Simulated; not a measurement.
# Pb4Fe3O8Cl, a composed functional: a self-consistent calculation at fixed positions

Program: an electronic-structure code (development build), plane waves with its own PAW datasets. The cell is strained, with displaced atoms. It was generated, and needn't be a real material.

## Input

Lengths are in Å, energies in eV and positions fractional. Keys for the starting density, mixing and convergence are left out.

```yaml
crystal:
  lattice:
    - [3.884623, -0.000865, 0.0007]
    - [-0.000865, 3.886637, -0.000506]
    - [0.002735, -0.001978, 15.184906]
  atoms:
    - { symbol: Pb, position: [0.976031, 0.020837, 0.994357] }
    - { symbol: Pb, position: [0.014715, 0.01044, 0.23875] }
    - { symbol: Pb, position: [0.951352, 0.982385, 0.502339] }
    - { symbol: Pb, position: [0.977011, 0.991537, 0.744952] }
    - { symbol: Fe, position: [0.499556, 0.528134, 0.362389] }
    - { symbol: Fe, position: [0.480692, 0.473301, 0.62846] }
    - { symbol: Fe, position: [0.517049, 0.487562, 0.867224] }
    - { symbol: O, position: [0.51013, 0.981984, 0.341532] }
    - { symbol: O, position: [0.994845, 0.458725, 0.33175] }
    - { symbol: O, position: [0.43894, 0.492166, 0.476904] }
    - { symbol: O, position: [0.522491, 0.987277, 0.606217] }
    - { symbol: O, position: [0.994678, 0.464123, 0.602833] }
    - { symbol: O, position: [0.501154, 0.509311, 0.749091] }
    - { symbol: O, position: [0.51261, 0.006467, 0.911294] }
    - { symbol: O, position: [0.993204, 0.484873, 0.903758] }
    - { symbol: Cl, position: [0.494043, 0.504823, 0.11949] }
kpoints:
  mp_grid: { grid: [5, 5, 2], shift: [0.0, 0.0, 0.0] }
magnetization:
  spin_polarized: false
scf:
  occupations: { method: fermi_dirac }
  lower_state_search: "off"
hamiltonian:
  pseudopotentials: { kind: paw }
  xc: { exchange: pbe, correlation: lyp }
basis:
  ecutwfc: 420
```

## Result

- Free energy: -66628.8158 eV per cell, -4164.3010 eV per atom (its zero depends on the PAW datasets)
- Energy extrapolated to zero smearing: -66628.5642 eV per cell
- Valence electrons: 159
- k-points at the start of the run: 26
- Spin: not polarised

Electrons near each atom are the smooth valence density's integral over a sphere (radii in Å: Pb 1.40, Fe 1.40, O 0.95, Cl 1.28). The spheres may overlap, only waves up to 11 Å⁻¹ are summed, and the values aren't ionic charges.

| Atom | Electrons |
|---|---|
| Pb 1 | 12.00 |
| Pb 2 | 11.91 |
| Pb 3 | 11.88 |
| Pb 4 | 11.78 |
| Fe 5 | 16.62 |
| Fe 6 | 16.44 |
| Fe 7 | 16.31 |
| O 8 | 5.67 |
| O 9 | 5.64 |
| O 10 | 5.62 |
| O 11 | 5.67 |
| O 12 | 5.65 |
| O 13 | 5.71 |
| O 14 | 5.66 |
| O 15 | 5.66 |
| Cl 16 | 6.21 |

Long-wave Fourier components of the smooth valence density, as its integral over the cell times exp(-iG·r), in electrons:

| h k l | d, Å | Re | Im |
|---|---|---|---|
| 0 0 1 | 15.185 | -16.6 | 15.8 |
| 0 0 2 | 7.593 | -1.84 | 17.6 |
| 0 0 3 | 5.062 | 14.6 | 19.6 |
| 0 1 0 | 3.887 | -15.5 | -3.12 |
| 1 0 0 | 3.885 | -16.1 | 4.33 |
| 0 0 4 | 3.796 | -18.1 | -4.44 |
| 0 1 -1 | 3.765 | 7.14 | 7.49 |
| 0 1 1 | 3.765 | 12.9 | -11.9 |
| 1 0 1 | 3.764 | 7.39 | -7.91 |
| 1 0 -1 | 3.763 | 13.4 | 11.5 |
| 0 1 -2 | 3.460 | 6.73 | 9.63 |
| 0 1 2 | 3.459 | 1.89 | -11.1 |
| 1 0 2 | 3.459 | 0.38 | -8.72 |
| 1 0 -2 | 3.458 | 5.49 | 12.2 |

This state isn't known to be the ground state.
